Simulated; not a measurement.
# Sc2Mg2S2, r2SCAN: a self-consistent calculation at fixed positions

Program: an electronic-structure code (development build), plane waves with its own PAW datasets. The cell is a known structure type with other elements put in, at an estimated volume. It was generated, and needn't be a real material.

## Input

Lengths are in Å, energies in eV and positions fractional. Keys for the starting density, mixing and convergence are left out.

```yaml
crystal:
  lattice:
    - [2.084387, 3.397977, 0.0]
    - [2.084387, -3.397977, 0.0]
    - [0.0, 0.0, -8.182463]
  atoms:
    - { symbol: Sc, position: [0.4328, 0.5672, 0.7514] }
    - { symbol: Sc, position: [0.5672, 0.4328, 0.2514] }
    - { symbol: Mg, position: [0.995, 0.005, 0.5] }
    - { symbol: Mg, position: [0.005, 0.995, 0.0] }
    - { symbol: S, position: [0.7859, 0.2141, 0.7516] }
    - { symbol: S, position: [0.2141, 0.7859, 0.2516] }
kpoints:
  mp_grid: { grid: [5, 5, 3], shift: [0.0, 0.0, 0.0] }
magnetization:
  spin_polarized: false
scf:
  occupations: { method: fermi_dirac, width: 0.0166 }
  lower_state_search: "off"
hamiltonian:
  pseudopotentials: { kind: paw }
  xc: r2scan
basis:
  ecutwfc: 500
```

## Result

- Free energy: -9948.4324 eV per cell, -1658.0721 eV per atom (its zero depends on the PAW datasets)
- Energy extrapolated to zero smearing: -9948.4303 eV per cell
- Valence electrons: 54
- k-points at the start of the run: 18
- Spin: not polarised

Electrons near each atom are the smooth valence density's integral over a sphere (radii in Å: Sc 1.40, Mg 1.40, S 1.32). The spheres may overlap, only waves up to 11 Å⁻¹ are summed, and the values aren't ionic charges.

| Atom | Electrons |
|---|---|
| Sc 1 | 10.00 |
| Sc 2 | 10.00 |
| Mg 3 | 9.04 |
| Mg 4 | 9.04 |
| S 5 | 5.72 |
| S 6 | 5.72 |

Long-wave Fourier components of the smooth valence density, as its integral over the cell times exp(-iG·r), in electrons:

| h k l | d, Å | Re | Im |
|---|---|---|---|
| 0 0 2 | 4.091 | -7.42 | 0.44 |
| 0 1 0 | 3.554 | 3.32 | 0.00 |
| 1 0 0 | 3.554 | 3.32 | 0.00 |
| 1 -1 0 | 3.398 | 18.7 | 0.00 |
| 0 1 1 | 3.259 | 0.45 | 0.46 |
| 0 1 -1 | 3.259 | -0.45 | 0.46 |
| 1 0 1 | 3.259 | -0.45 | -0.46 |
| 1 0 -1 | 3.259 | 0.45 | -0.46 |
| 1 -1 1 | 3.138 | -12.5 | -0.80 |
| 1 -1 -1 | 3.138 | 12.5 | -0.80 |
| 0 1 2 | 2.683 | 22.8 | -0.16 |
| 0 1 -2 | 2.683 | 22.8 | 0.16 |
| 1 0 2 | 2.683 | 22.8 | -0.16 |
| 1 0 -2 | 2.683 | 22.8 | 0.16 |

This state isn't known to be the ground state.
